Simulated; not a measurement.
# Zn2S2, a composed functional: a self-consistent calculation at fixed positions

Program: an electronic-structure code (development build), plane waves with its own PAW datasets. The cell is a known structure type with other elements put in, then strained and with its atoms displaced. It was generated, and needn't be a real material.

## Input

Lengths are in Å, energies in eV and positions fractional. Keys for the starting density, mixing and convergence are left out.

```yaml
crystal:
  lattice:
    - [1.914256, 3.282745, 0.001279]
    - [-1.876408, 3.260893, -0.011044]
    - [0.01974, -0.009031, 6.102247]
  atoms:
    - { symbol: Zn, position: [0.350546, 0.329108, 0.026531] }
    - { symbol: Zn, position: [0.692392, 0.67502, 0.519575] }
    - { symbol: S, position: [0.336281, 0.322482, 0.366591] }
    - { symbol: S, position: [0.640508, 0.697907, 0.864544] }
kpoints:
  mp_grid: { grid: [6, 6, 3], shift: [0.5, 0.0, 0.5] }
magnetization:
  spin_polarized: false
scf:
  occupations: { method: fermi_dirac }
  lower_state_search: "off"
hamiltonian:
  pseudopotentials: { kind: paw }
  xc: { exchange: r2scan, correlation: pbesol }
basis:
  ecutwfc: 500
```

## Result

- Free energy: -8482.0500 eV per cell, -2120.5125 eV per atom (its zero depends on the PAW datasets)
- Energy extrapolated to zero smearing: -8482.0500 eV per cell
- Valence electrons: 36
- k-points at the start of the run: 54
- Spin: not polarised

Electrons near each atom are the smooth valence density's integral over a sphere (radii in Å: Zn 1.40, S 1.32). The spheres may overlap, only waves up to 11 Å⁻¹ are summed, and the values aren't ionic charges.

| Atom | Electrons |
|---|---|
| Zn 1 | 11.66 |
| Zn 2 | 11.64 |
| S 3 | 5.64 |
| S 4 | 5.60 |

Long-wave Fourier components of the smooth valence density, as its integral over the cell times exp(-iG·r), in electrons:

| h k l | d, Å | Re | Im |
|---|---|---|---|
| 0 0 1 | 6.102 | -0.11 | -0.41 |
| 1 0 0 | 3.296 | -11.9 | 0.85 |
| 1 1 0 | 3.272 | -13.0 | 1.40 |
| 0 1 0 | 3.264 | -10.5 | 0.26 |
| 0 0 2 | 3.051 | 15.6 | 0.66 |
| 1 0 1 | 2.905 | -7.24 | -11.3 |
| 1 0 -1 | 2.895 | 3.04 | -11.7 |
| 1 1 -1 | 2.887 | -3.09 | 10.7 |
| 0 1 -1 | 2.886 | 5.62 | -11.8 |
| 1 1 1 | 2.880 | 7.19 | 10.5 |
| 0 1 1 | 2.869 | -5.48 | -11.0 |
| 1 0 2 | 2.244 | -6.30 | 1.55 |
| 0 1 -2 | 2.237 | -5.57 | -0.74 |
| 1 1 -2 | 2.235 | -8.06 | 0.17 |

This state isn't known to be the ground state.
